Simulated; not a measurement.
# Ni2Si2Ho2, PBE: a self-consistent calculation at fixed positions

Program: an electronic-structure code (development build), plane waves with its own PAW datasets. The cell is a known structure type with other elements put in, then strained and with its atoms displaced. It was generated, and needn't be a real material.

## Input

Lengths are in Å, energies in eV and positions fractional. Keys for the starting density, mixing and convergence are left out.

```yaml
crystal:
  lattice:
    - [4.165829, 0.033875, -0.005181]
    - [-2.053578, 3.546152, 0.050716]
    - [-0.009211, 0.098795, 7.313875]
  atoms:
    - { symbol: Ni, position: [0.379078, 0.713455, 0.266797] }
    - { symbol: Ni, position: [0.623614, 0.270525, 0.799678] }
    - { symbol: Si, position: [0.384684, 0.719049, 0.737622] }
    - { symbol: Si, position: [0.588436, 0.313487, 0.252617] }
    - { symbol: Ho, position: [0.975543, 0.017498, 0.978233] }
    - { symbol: Ho, position: [0.074848, 0.066312, 0.491137] }
kpoints:
  mp_grid: { grid: [5, 5, 3], shift: [0.5, 0.5, 0.5] }
magnetization:
  spin_polarized: false
scf:
  occupations: { method: fermi_dirac }
  lower_state_search: "off"
hamiltonian:
  pseudopotentials: { kind: paw }
  xc: pbe
basis:
  ecutwfc: 420
```

## Result

- Free energy: -35587.3055 eV per cell, -5931.2176 eV per atom (its zero depends on the PAW datasets)
- Energy extrapolated to zero smearing: -35586.6351 eV per cell
- Valence electrons: 86
- k-points at the start of the run: 38
- Spin: not polarised

Electrons near each atom are the smooth valence density's integral over a sphere (radii in Å: Ni 1.38, Si 1.40, Ho 1.40). The spheres may overlap, only waves up to 11 Å⁻¹ are summed, and the values aren't ionic charges.

| Atom | Electrons |
|---|---|
| Ni 1 | 17.88 |
| Ni 2 | 17.97 |
| Si 3 | 3.70 |
| Si 4 | 3.66 |
| Ho 5 | 19.08 |
| Ho 6 | 19.06 |

Long-wave Fourier components of the smooth valence density, as the integral over the cell of the density times exp(-iG·r), in electrons:

| h k l | d, Å | Re | Im |
|---|---|---|---|
| 0 0 1 | 7.312 | 2.99 | 0.81 |
| 0 0 2 | 3.656 | -0.05 | 17.5 |
| 1 0 0 | 3.622 | 4.55 | -4.68 |
| 1 -1 0 | 3.570 | 12.3 | 3.90 |
| 0 1 0 | 3.562 | 22.7 | -7.97 |
| 1 0 1 | 3.260 | -18.9 | 14.8 |
| 0 1 1 | 3.237 | 25.2 | 1.37 |
| 1 0 -1 | 3.231 | 17.5 | 10.8 |
| 1 -1 -1 | 3.229 | -22.2 | 0.10 |
| 1 -1 1 | 3.188 | 17.3 | -0.79 |
| 0 1 -1 | 3.168 | -23.4 | -4.53 |
| 1 0 2 | 2.588 | 36.2 | -5.01 |
| 0 1 2 | 2.586 | 32.8 | -4.96 |
| 1 -1 -2 | 2.575 | 33.1 | 1.17 |

This state isn't known to be the ground state. Spin polarisation was switched off, and a magnetic state may lie much lower.
